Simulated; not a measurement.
# Cs4O4V2, PBE +U: a self-consistent calculation at fixed positions

Program: an electronic-structure code (development build), plane waves with its own PAW datasets. The cell is a known structure type with other elements put in, at an estimated volume. It was generated, and needn't be a real material.

## Input

Lengths are in Å, energies in eV and positions fractional. Keys for the starting density, mixing and convergence are left out.

```yaml
crystal:
  lattice:
    - [4.2365969, 4.2365969, 0.0]
    - [-4.2365969, 4.2365969, 0.0]
    - [2.11829845, 2.11829845, -6.68438656]
  atoms:
    - { symbol: Cs, position: [0.3451, 0.0, 0.3098] }
    - { symbol: Cs, position: [0.8451, 0.5, 0.3098] }
    - { symbol: Cs, position: [0.1549, 0.5, 0.6902] }
    - { symbol: Cs, position: [0.6549, 0.0, 0.6902] }
    - { symbol: O, position: [0.1273, 0.0, 0.7454] }
    - { symbol: O, position: [0.6273, 0.5, 0.7454] }
    - { symbol: O, position: [0.3727, 0.5, 0.2546] }
    - { symbol: O, position: [0.8727, 0.0, 0.2546] }
    - { symbol: V, position: [0.0, 0.0, 0.0], spin: 2.0 }
    - { symbol: V, position: [0.5, 0.5, 0.0], spin: -2.0 }
kpoints:
  mp_grid: { grid: [4, 3, 3], shift: [0.5, 0.5, 0.0] }
magnetization:
  spin_polarized: true
  magnetic_field: 43.13
scf:
  occupations: { method: fermi_dirac, width: 0.1095 }
hamiltonian:
  pseudopotentials: { kind: paw }
  xc: pbe
  hubbard:
    projectors: all-electron-ortho-atomic
    sites: [{ species: V, l: d, u_eff: 2.88 }]
basis:
  ecutwfc: 420
```

## Result

- Free energy: -30776.5941 eV per cell, -3077.6594 eV per atom (its zero depends on the PAW datasets)
- Energy extrapolated to zero smearing: -30776.5937 eV per cell
- Valence electrons: 86
- k-points at the start of the run: 12
- Spin: collinear
- Total spin moment of the cell: about 0.0 μB

Electrons near each atom are the smooth valence density's integral over a sphere (radii in Å: Cs 1.40, O 0.95, V 1.40). The spheres may overlap, only waves up to 11 Å⁻¹ are summed, and the values aren't ionic charges. The spin moments are the program's own, from other spheres that don't overlap.

| Atom | Electrons | Spin moment, μB |
|---|---|---|
| Cs 1 | 6.73 | 0.00 |
| Cs 2 | 6.73 | 0.00 |
| Cs 3 | 6.73 | 0.00 |
| Cs 4 | 6.73 | 0.00 |
| O 5 | 5.73 | -0.11 |
| O 6 | 5.73 | 0.11 |
| O 7 | 5.73 | 0.11 |
| O 8 | 5.73 | -0.11 |
| V 9 | 13.44 | 1.38 |
| V 10 | 13.44 | -1.38 |

Long-wave Fourier components of the smooth valence density, as its integral over the cell times exp(-iG·r), in electrons:

| h k l | d, Å | Re | Im |
|---|---|---|---|
| 0 0 1 | 6.684 | 12.3 | 0.00 |
| 1 1 0 | 4.039 | 23.8 | 0.00 |
| 1 1 1 | 4.039 | 23.8 | 0.00 |
| 1 -1 0 | 4.039 | 23.8 | 0.00 |
| 1 -1 1 | 4.039 | 23.8 | 0.00 |
| 0 0 2 | 3.342 | -12.5 | 0.00 |
| 1 1 2 | 3.070 | 15.4 | 0.00 |
| 1 1 -1 | 3.070 | 15.4 | 0.00 |
| 1 -1 2 | 3.070 | 15.4 | 0.00 |
| 1 -1 -1 | 3.070 | 15.4 | 0.00 |
| 0 2 0 | 2.996 | 46.8 | 0.00 |
| 2 0 1 | 2.996 | 46.8 | 0.00 |
| 0 2 1 | 2.734 | 11.3 | 0.00 |
| 0 2 -1 | 2.734 | 11.3 | 0.00 |

This state isn't known to be the ground state.
